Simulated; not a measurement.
# Ir2LiO6Ag3, a composed functional: a self-consistent calculation at fixed positions

Program: an electronic-structure code (development build), plane waves with its own PAW datasets. The cell is disordered. It was generated, and needn't be a real material.

## Input

Lengths are in Å, energies in eV and positions fractional. Keys for the starting density, mixing and convergence are left out.

```yaml
crystal:
  lattice:
    - [6.461596, -0.304719, 0.554481]
    - [-1.060441, 5.084999, 0.75591]
    - [-0.044632, 0.040402, 5.331065]
  atoms:
    - { symbol: Ir, position: [0.371716, 0.812118, 0.918368] }
    - { symbol: Ir, position: [0.540415, 0.698006, 0.445338] }
    - { symbol: Li, position: [0.953104, 0.607574, 0.667998] }
    - { symbol: O, position: [0.187492, 0.277796, 0.333309] }
    - { symbol: O, position: [0.007914, 0.636972, 0.079] }
    - { symbol: O, position: [0.190575, 0.632041, 0.328893] }
    - { symbol: O, position: [0.443875, 0.235416, 0.441499] }
    - { symbol: O, position: [0.173112, 0.270347, 0.988304] }
    - { symbol: O, position: [0.211191, 0.120537, 0.691889] }
    - { symbol: Ag, position: [0.553966, 0.361042, 0.947669] }
    - { symbol: Ag, position: [0.81124, 0.235731, 0.353689] }
    - { symbol: Ag, position: [0.843636, 0.018211, 0.883852] }
kpoints:
  mp_grid: { grid: [3, 4, 4], shift: [0.0, 0.0, 0.5] }
magnetization:
  spin_polarized: false
scf:
  occupations: { method: cold, width: 0.0168 }
  lower_state_search: "off"
hamiltonian:
  pseudopotentials: { kind: paw }
  xc:
    exchange: { pbe: { weight: 1.0, kappa: 0.657, mu: 0.1754 } }
    correlation: pbe
basis:
  ecutwfc: 420
```

## Result

- Free energy: -49944.7987 eV per cell, -4162.0666 eV per atom (its zero depends on the PAW datasets)
- Energy extrapolated to zero smearing: -49944.7987 eV per cell
- Valence electrons: 130
- k-points at the start of the run: 24
- Spin: not polarised

Electrons near each atom are the smooth valence density's integral over a sphere (radii in Å: Ir 1.40, Li 1.40, O 0.95, Ag 1.40). The spheres may overlap, only waves up to 11 Å⁻¹ are summed, and the values aren't ionic charges.

| Atom | Electrons |
|---|---|
| Ir 1 | 15.41 |
| Ir 2 | 15.41 |
| Li 3 | 2.57 |
| O 4 | 5.27 |
| O 5 | 5.36 |
| O 6 | 5.32 |
| O 7 | 5.30 |
| O 8 | 5.31 |
| O 9 | 5.32 |
| Ag 10 | 17.92 |
| Ag 11 | 17.92 |
| Ag 12 | 17.89 |

Long-wave Fourier components of the smooth valence density, as its integral over the cell times exp(-iG·r), in electrons:

| h k l | d, Å | Re | Im |
|---|---|---|---|
| 1 0 0 | 6.268 | -14.0 | 6.74 |
| 0 0 1 | 5.232 | 13.6 | -0.99 |
| 0 1 0 | 5.023 | 1.88 | -14.5 |
| 1 -1 0 | 4.507 | -1.68 | 16.4 |
| 1 0 1 | 4.271 | 3.39 | -7.08 |
| 0 1 1 | 3.993 | -0.65 | 16.3 |
| 1 0 -1 | 3.804 | -0.84 | 2.50 |
| 1 -1 -1 | 3.547 | -5.03 | -21.8 |
| 1 1 0 | 3.515 | 23.7 | -1.71 |
| 0 1 -1 | 3.341 | 12.1 | -14.5 |
| 1 -1 1 | 3.296 | 6.94 | 4.30 |
| 1 1 1 | 3.212 | 8.48 | 16.5 |
| 2 0 0 | 3.134 | 1.05 | 9.64 |
| 2 -1 0 | 3.019 | -14.5 | 7.36 |

This state isn't known to be the ground state.
